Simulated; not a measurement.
# Sn2Se2Zr2, PBE: a self-consistent calculation at fixed positions

Program: an electronic-structure code (development build), plane waves with its own PAW datasets. The cell is a known structure type with other elements put in, then strained and with its atoms displaced. It was generated, and needn't be a real material.

## Input

Lengths are in Å, energies in eV and positions fractional. Keys for the starting density, mixing and convergence are left out.

```yaml
crystal:
  lattice:
    - [3.76239, 0.00031, 0.001376]
    - [0.00031, 3.757556, 0.001673]
    - [0.003174, 0.003859, 8.663934]
  atoms:
    - { symbol: Sn, position: [0.058234, 0.054048, 0.997738] }
    - { symbol: Sn, position: [0.49993, 0.495091, 0.99391] }
    - { symbol: Se, position: [0.501871, 0.011319, 0.634162] }
    - { symbol: Se, position: [0.945142, 0.45268, 0.398253] }
    - { symbol: Zr, position: [0.471802, 0.062006, 0.261252] }
    - { symbol: Zr, position: [0.05533, 0.496594, 0.742844] }
kpoints:
  mp_grid: { grid: [5, 5, 2], shift: [0.5, 0.0, 0.5] }
magnetization:
  spin_polarized: false
scf:
  occupations: { method: fermi_dirac }
  lower_state_search: "off"
hamiltonian:
  pseudopotentials: { kind: paw }
  xc: pbe
basis:
  ecutwfc: 420
```

## Result

- Free energy: -31356.4250 eV per cell, -5226.0708 eV per atom (its zero depends on the PAW datasets)
- Energy extrapolated to zero smearing: -31356.4072 eV per cell
- Valence electrons: 84
- k-points at the start of the run: 25
- Spin: not polarised

Electrons near each atom are the smooth valence density's integral over a sphere (radii in Å: Sn 1.40, Se 1.40, Zr 1.40). The spheres may overlap, only waves up to 11 Å⁻¹ are summed, and the values aren't ionic charges.

| Atom | Electrons |
|---|---|
| Sn 1 | 12.91 |
| Sn 2 | 12.90 |
| Se 3 | 15.14 |
| Se 4 | 15.12 |
| Zr 5 | 10.07 |
| Zr 6 | 10.15 |

Long-wave Fourier components of the smooth valence density, as its integral over the cell times exp(-iG·r), in electrons:

| h k l | d, Å | Re | Im |
|---|---|---|---|
| 0 0 1 | 8.664 | 2.38 | 2.97 |
| 0 0 2 | 4.332 | 6.83 | 1.06 |
| 1 0 0 | 3.762 | -1.67 | -3.03 |
| 0 1 0 | 3.758 | -0.63 | -11.0 |
| 1 0 1 | 3.452 | 2.03 | -9.00 |
| 1 0 -1 | 3.450 | -4.97 | -3.84 |
| 0 1 1 | 3.448 | -3.30 | 2.40 |
| 0 1 -1 | 3.446 | 4.44 | -2.01 |
| 0 0 3 | 2.888 | 29.7 | -2.74 |
| 1 0 2 | 2.842 | 0.49 | 19.5 |
| 0 1 2 | 2.840 | -1.43 | -20.7 |
| 1 0 -2 | 2.840 | 7.02 | -17.3 |
| 0 1 -2 | 2.837 | -6.65 | 17.9 |
| 1 1 0 | 2.659 | -14.8 | -6.95 |

This state isn't known to be the ground state.
